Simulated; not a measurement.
# Sr2O6H3N, PBE: a self-consistent calculation at fixed positions

Program: an electronic-structure code (development build), plane waves with its own PAW datasets. The cell is a crystal's, with a point defect. It was generated, and needn't be a real material.

## Input

Lengths are in Å, energies in eV and positions fractional. Keys for the starting density, mixing and convergence are left out.

```yaml
crystal:
  lattice:
    - [3.386587, 5.866777, 0.024496]
    - [-3.154645, 5.732865, 0.273546]
    - [-0.134204, 0.092725, 3.697099]
  atoms:
    - { symbol: Sr, position: [0.674437, 0.670594, 0.006671] }
    - { symbol: Sr, position: [0.332845, 0.337675, 0.9988] }
    - { symbol: O, position: [0.99678, 0.190088, 0.003244] }
    - { symbol: H, position: [0.194682, 0.812689, 0.004988] }
    - { symbol: O, position: [0.799921, 0.007821, 0.994926] }
    - { symbol: "N", position: [0.009837, 0.989508, 0.999244] }
    - { symbol: O, position: [0.46074, 0.991536, 0.504353] }
    - { symbol: O, position: [0.00535, 0.540544, 0.502585] }
    - { symbol: O, position: [0.550035, 0.4507, 0.494587] }
    - { symbol: O, position: [0.314091, 0.997453, 0.502513] }
    - { symbol: H, position: [0.000613, 0.690377, 0.502631] }
    - { symbol: H, position: [0.69116, 0.303697, 0.504795] }
kpoints:
  mp_grid: { grid: [3, 3, 5], shift: [0.5, 0.0, 0.5] }
magnetization:
  spin_polarized: false
scf:
  occupations: { method: fermi_dirac }
  lower_state_search: "off"
hamiltonian:
  pseudopotentials: { kind: paw }
  xc: pbe
basis:
  ecutwfc: 420
```

## Result

- Free energy: -10916.3686 eV per cell, -909.6974 eV per atom (its zero depends on the PAW datasets)
- Energy extrapolated to zero smearing: -10916.3022 eV per cell
- Valence electrons: 64
- k-points at the start of the run: 23
- Spin: not polarised

Electrons near each atom are the smooth valence density's integral over a sphere (radii in Å: Sr 1.40, O 0.95, H 0.66, N 1.02). The spheres may overlap, only waves up to 11 Å⁻¹ are summed, and the values aren't ionic charges.

| Atom | Electrons |
|---|---|
| Sr 1 | 8.07 |
| Sr 2 | 8.04 |
| O 3 | 5.92 |
| H 4 | 0.70 |
| O 5 | 5.78 |
| N 6 | 5.78 |
| O 7 | 7.14 |
| O 8 | 5.82 |
| O 9 | 5.84 |
| O 10 | 7.09 |
| H 11 | 1.08 |
| H 12 | 1.13 |

Long-wave Fourier components of the smooth valence density, as its integral over the cell times exp(-iG·r), in electrons:

| h k l | d, Å | Re | Im |
|---|---|---|---|
| 1 0 0 | 5.792 | -2.08 | 0.57 |
| 1 1 0 | 5.790 | -5.25 | -3.90 |
| 0 1 0 | 5.581 | 4.06 | -4.15 |
| 0 0 1 | 3.685 | 4.38 | 0.00 |
| 2 1 0 | 3.387 | 3.07 | 6.52 |
| 1 -1 0 | 3.262 | 8.27 | -1.80 |
| 1 2 0 | 3.261 | 5.33 | -9.52 |
| 0 1 1 | 3.212 | 5.33 | -3.19 |
| 1 1 1 | 3.187 | 7.12 | 3.67 |
| 1 0 -1 | 3.168 | 9.99 | 7.12 |
| 1 0 1 | 3.053 | 10.2 | 7.21 |
| 1 1 -1 | 3.037 | 7.66 | 4.07 |
| 0 1 -1 | 2.955 | 5.04 | -3.94 |
| 2 0 0 | 2.896 | 7.41 | 3.49 |

This state isn't known to be the ground state.
